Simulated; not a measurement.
# Tl4O2, PBE with spin-orbit coupling: a self-consistent calculation at fixed positions

Program: an electronic-structure code (development build), plane waves with its own PAW datasets. The cell is a crystal's, with a point defect. It was generated, and needn't be a real material.

## Input

Lengths are in Å, energies in eV and positions fractional. Keys for the starting density, mixing and convergence are left out.

```yaml
crystal:
  lattice:
    - [1.745506, 3.042448, 0.002643]
    - [-1.792631, 3.069656, 0.009743]
    - [-0.009764, -2.011714, 12.574858]
  atoms:
    - { symbol: Tl, position: [0.262558, 0.317294, 0.87738] }
    - { symbol: O, position: [0.730247, 0.690475, 0.128198] }
    - { symbol: Tl, position: [0.104879, 0.139798, 0.369467] }
    - { symbol: Tl, position: [0.891292, 0.878324, 0.629647] }
    - { symbol: O, position: [0.388612, 0.433407, 0.243382] }
    - { symbol: Tl, position: [0.561211, 0.640911, 0.760237] }
kpoints:
  mp_grid: { grid: [6, 6, 2], shift: [0.5, 0.5, 0.5] }
magnetization:
  noncollinear: true
  spin_orbit: true
scf:
  occupations: { method: fermi_dirac }
hamiltonian:
  pseudopotentials: { kind: paw_fr }
  xc: pbe
total_charge: 2
basis:
  ecutwfc: 420
```

## Result

- Free energy: -47056.2487 eV per cell, -7842.7081 eV per atom (its zero depends on the PAW datasets)
- Energy extrapolated to zero smearing: -47056.1051 eV per cell
- Valence electrons: 62
- k-points at the start of the run: 36
- Spin: spinor wavefunctions, with every site's spin moment under 0.01 μB

Electrons near each atom are the smooth valence density's integral over a sphere (radii in Å: Tl 1.40, O 0.95). The spheres may overlap, only waves up to 11 Å⁻¹ are summed, and the values aren't ionic charges.

| Atom | Electrons |
|---|---|
| Tl 1 | 11.47 |
| O 2 | 4.92 |
| Tl 3 | 10.95 |
| Tl 4 | 11.41 |
| O 5 | 5.10 |
| Tl 6 | 11.90 |

Long-wave Fourier components of the smooth valence density, as its integral over the cell times exp(-iG·r), in electrons:

| h k l | d, Å | Re | Im |
|---|---|---|---|
| 0 0 1 | 12.579 | -2.90 | 10.8 |
| 0 0 2 | 6.289 | -17.7 | 6.10 |
| 0 0 3 | 4.193 | 1.62 | -0.60 |
| 0 0 4 | 3.145 | -14.6 | -0.55 |
| 0 1 0 | 3.074 | -3.22 | 0.68 |
| 1 1 -1 | 3.045 | -4.08 | 1.71 |
| 0 1 -1 | 3.039 | -2.67 | -0.22 |
| 1 0 0 | 3.031 | 0.09 | -2.77 |
| 1 1 0 | 3.018 | -4.69 | -1.56 |
| 1 0 -1 | 3.003 | -4.84 | 1.16 |
| 0 1 1 | 2.935 | -16.7 | -1.98 |
| 1 1 -2 | 2.904 | -13.0 | 5.48 |
| 1 0 1 | 2.894 | -12.0 | -4.91 |
| 0 1 -2 | 2.848 | -11.1 | -1.59 |

A later search on this cell and these settings reached a state 213 meV per atom lower, so the state above isn't the ground state.
